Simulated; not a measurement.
# Y2Te4Cu2, PBE: a self-consistent calculation at fixed positions

Program: an electronic-structure code (development build), plane waves with its own PAW datasets. The cell is a known structure type with other elements put in, then strained and with its atoms displaced. It was generated, and needn't be a real material.

## Input

Lengths are in Å, energies in eV and positions fractional. Keys for the starting density, mixing and convergence are left out.

```yaml
crystal:
  lattice:
    - [4.322909, -0.006814, -0.053079]
    - [-0.006814, 4.448639, -0.020456]
    - [-0.134894, -0.051988, 10.655777]
  atoms:
    - { symbol: "Y", position: [0.262739, 0.240902, 0.24469] }
    - { symbol: "Y", position: [0.797586, 0.729427, 0.765976] }
    - { symbol: Te, position: [0.770486, 0.2846, 0.984615] }
    - { symbol: Te, position: [0.213727, 0.816977, 0.012304] }
    - { symbol: Te, position: [0.728748, 0.740904, 0.358844] }
    - { symbol: Te, position: [0.246872, 0.280686, 0.657636] }
    - { symbol: Cu, position: [0.755099, 0.240609, 0.497126] }
    - { symbol: Cu, position: [0.199162, 0.755585, 0.517415] }
kpoints:
  mp_grid: { grid: [4, 4, 2], shift: [0.0, 0.0, 0.5] }
magnetization:
  spin_polarized: false
scf:
  occupations: { method: fermi_dirac }
  lower_state_search: "off"
hamiltonian:
  pseudopotentials: { kind: paw }
  xc: pbe
basis:
  ecutwfc: 420
```

## Result

- Free energy: -48870.9211 eV per cell, -6108.8651 eV per atom (its zero depends on the PAW datasets)
- Energy extrapolated to zero smearing: -48870.8162 eV per cell
- Valence electrons: 124
- k-points at the start of the run: 16
- Spin: not polarised

Electrons near each atom are the smooth valence density's integral over a sphere (radii in Å: Y 1.40, Te 1.40, Cu 1.40). The spheres may overlap, only waves up to 11 Å⁻¹ are summed, and the values aren't ionic charges.

| Atom | Electrons |
|---|---|
| Y 1 | 8.77 |
| Y 2 | 8.83 |
| Te 3 | 14.14 |
| Te 4 | 14.15 |
| Te 5 | 14.19 |
| Te 6 | 14.19 |
| Cu 7 | 18.42 |
| Cu 8 | 18.45 |

Long-wave Fourier components of the smooth valence density, as its integral over the cell times exp(-iG·r), in electrons:

| h k l | d, Å | Re | Im |
|---|---|---|---|
| 0 0 1 | 10.653 | -23.2 | 2.88 |
| 0 0 2 | 5.327 | 36.0 | -0.69 |
| 0 1 0 | 4.449 | 0.30 | -0.58 |
| 1 0 0 | 4.322 | 10.2 | 0.65 |
| 0 1 -1 | 4.119 | -2.42 | 2.03 |
| 0 1 1 | 4.091 | 7.00 | -4.53 |
| 1 0 -1 | 4.040 | -5.74 | -5.69 |
| 1 0 1 | 3.970 | 4.80 | 3.28 |
| 0 0 3 | 3.551 | 7.92 | 1.89 |
| 0 1 -2 | 3.430 | 18.6 | 1.30 |
| 0 1 2 | 3.398 | -8.97 | 1.06 |
| 1 0 -2 | 3.398 | 36.1 | 5.95 |
| 1 0 2 | 3.316 | -20.3 | 1.25 |
| 1 -1 0 | 3.105 | -16.7 | -10.8 |

This state isn't known to be the ground state.
